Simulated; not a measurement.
# W4Zr2H, r2SCAN: a self-consistent calculation at fixed positions

Program: an electronic-structure code (development build), plane waves with its own PAW datasets. The cell is a crystal's, with a point defect. It was generated, and needn't be a real material.

## Input

Lengths are in Å, energies in eV and positions fractional. Keys for the starting density, mixing and convergence are left out.

```yaml
crystal:
  lattice:
    - [1.6e-05, 3.876894, 3.877783]
    - [3.875033, 0.000799, 3.877]
    - [3.875669, 3.876748, 0.000162]
  atoms:
    - { symbol: W, position: [0.642603, 0.625749, 0.606297] }
    - { symbol: W, position: [0.167545, 0.62923, 0.646603] }
    - { symbol: W, position: [0.565103, 0.678752, 0.130993] }
    - { symbol: W, position: [0.60401, 0.097058, 0.635475] }
    - { symbol: Zr, position: [0.962944, 0.997804, 0.005979] }
    - { symbol: Zr, position: [0.270013, 0.229541, 0.27607] }
    - { symbol: H, position: [0.996038, 0.117545, 0.264572] }
kpoints:
  mp_grid: { grid: [4, 4, 4], shift: [0.0, 0.0, 0.0] }
magnetization:
  spin_polarized: false
scf:
  occupations: { method: fermi_dirac }
  lower_state_search: "off"
hamiltonian:
  pseudopotentials: { kind: paw }
  xc: r2scan
basis:
  ecutwfc: 500
```

## Result

- Free energy: -49993.7361 eV per cell, -7141.9623 eV per atom (its zero depends on the PAW datasets)
- Energy extrapolated to zero smearing: -49993.6689 eV per cell
- Valence electrons: 81
- k-points at the start of the run: 36
- Spin: not polarised

Electrons near each atom are the smooth valence density's integral over a sphere (radii in Å: W 1.40, Zr 1.40, H 0.66). The spheres may overlap, only waves up to 11 Å⁻¹ are summed, and the values aren't ionic charges.

| Atom | Electrons |
|---|---|
| W 1 | 12.65 |
| W 2 | 12.63 |
| W 3 | 12.63 |
| W 4 | 12.65 |
| Zr 5 | 10.01 |
| Zr 6 | 10.05 |
| H 7 | 0.71 |

Long-wave Fourier components of the smooth valence density, as its integral over the cell times exp(-iG·r), in electrons:

| h k l | d, Å | Re | Im |
|---|---|---|---|
| 1 1 1 | 4.476 | -5.96 | -2.82 |
| 1 0 0 | 4.476 | -11.1 | 3.00 |
| 0 0 1 | 4.476 | -7.11 | 5.32 |
| 0 1 0 | 4.475 | -0.16 | 9.39 |
| 1 1 0 | 3.877 | -0.53 | 0.53 |
| 1 0 1 | 3.876 | 1.40 | 1.61 |
| 0 1 1 | 3.875 | 1.43 | -0.99 |
| 2 1 1 | 2.742 | 9.97 | 10.1 |
| 1 0 -1 | 2.741 | 10.6 | 0.39 |
| 0 1 -1 | 2.741 | 11.1 | 2.52 |
| 1 1 2 | 2.741 | 8.68 | -3.22 |
| 1 2 1 | 2.741 | 9.21 | -6.77 |
| 1 -1 0 | 2.740 | 9.23 | 5.91 |
| 2 1 0 | 2.338 | 14.1 | 9.37 |

This state isn't known to be the ground state.
